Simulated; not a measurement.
# Cd2Rh4O8, a composed functional: a self-consistent calculation at fixed positions

Program: an electronic-structure code (development build), plane waves with its own PAW datasets. The cell is strained, with displaced atoms. It was generated, and needn't be a real material.

## Input

Lengths are in Å, energies in eV and positions fractional. Keys for the starting density, mixing and convergence are left out.

```yaml
crystal:
  lattice:
    - [0.005204, 4.339126, 4.34857]
    - [4.346629, 0.003541, 4.350232]
    - [4.34407, 4.338231, 0.006099]
  atoms:
    - { symbol: Cd, position: [0.013159, 0.997772, 0.977596] }
    - { symbol: Cd, position: [0.264771, 0.246009, 0.23532] }
    - { symbol: Rh, position: [0.615338, 0.614105, 0.639542] }
    - { symbol: Rh, position: [0.13452, 0.63424, 0.61593] }
    - { symbol: Rh, position: [0.6291, 0.630808, 0.101478] }
    - { symbol: Rh, position: [0.643448, 0.108855, 0.621658] }
    - { symbol: O, position: [0.386626, 0.386015, 0.399148] }
    - { symbol: O, position: [0.417213, 0.862777, 0.861099] }
    - { symbol: O, position: [0.408891, 0.402852, 0.812677] }
    - { symbol: O, position: [0.863607, 0.424508, 0.857401] }
    - { symbol: O, position: [0.827359, 0.415706, 0.393377] }
    - { symbol: O, position: [0.851151, 0.874093, 0.848421] }
    - { symbol: O, position: [0.378613, 0.82034, 0.402412] }
    - { symbol: O, position: [0.871995, 0.864231, 0.41945] }
kpoints:
  mp_grid: { grid: [4, 4, 4], shift: [0.5, 0.0, 0.0] }
magnetization:
  spin_polarized: false
scf:
  occupations: { method: fermi_dirac }
  lower_state_search: "off"
hamiltonian:
  pseudopotentials: { kind: paw }
  xc: { exchange: { slater: 0.71, rpw86: 0.29 }, correlation: pbe }
basis:
  ecutwfc: 420
```

## Result

- Free energy: -45861.2032 eV per cell, -3275.8002 eV per atom (its zero depends on the PAW datasets)
- Energy extrapolated to zero smearing: -45861.1878 eV per cell
- Valence electrons: 156
- k-points at the start of the run: 32
- Spin: not polarised

Electrons near each atom are the smooth valence density's integral over a sphere (radii in Å: Cd 1.40, Rh 1.40, O 0.95). The spheres may overlap, only waves up to 11 Å⁻¹ are summed, and the values aren't ionic charges.

| Atom | Electrons |
|---|---|
| Cd 1 | 19.00 |
| Cd 2 | 18.90 |
| Rh 3 | 17.05 |
| Rh 4 | 16.94 |
| Rh 5 | 16.71 |
| Rh 6 | 16.86 |
| O 7 | 5.62 |
| O 8 | 5.71 |
| O 9 | 5.74 |
| O 10 | 5.67 |
| O 11 | 5.62 |
| O 12 | 5.73 |
| O 13 | 5.69 |
| O 14 | 5.66 |

Long-wave Fourier components of the smooth valence density, as its integral over the cell times exp(-iG·r), in electrons:

| h k l | d, Å | Re | Im |
|---|---|---|---|
| 1 1 1 | 5.019 | -7.67 | -5.83 |
| 0 1 0 | 5.014 | -6.07 | 9.48 |
| 1 0 0 | 5.011 | -8.48 | 5.98 |
| 0 0 1 | 5.010 | -5.71 | 12.4 |
| 1 1 0 | 4.346 | 3.72 | 0.01 |
| 0 1 1 | 4.343 | -2.34 | 0.23 |
| 1 0 1 | 4.337 | -4.05 | 0.77 |
| 1 2 1 | 3.075 | 28.3 | -4.14 |
| 2 1 1 | 3.072 | 28.2 | -2.60 |
| 1 1 2 | 3.070 | 28.8 | 1.85 |
| 1 0 -1 | 3.069 | 28.2 | -0.49 |
| 0 1 -1 | 3.068 | 28.8 | -1.56 |
| 1 -1 0 | 3.068 | 28.8 | -1.22 |
| 2 2 1 | 2.622 | 23.4 | -24.1 |

This state isn't known to be the ground state.
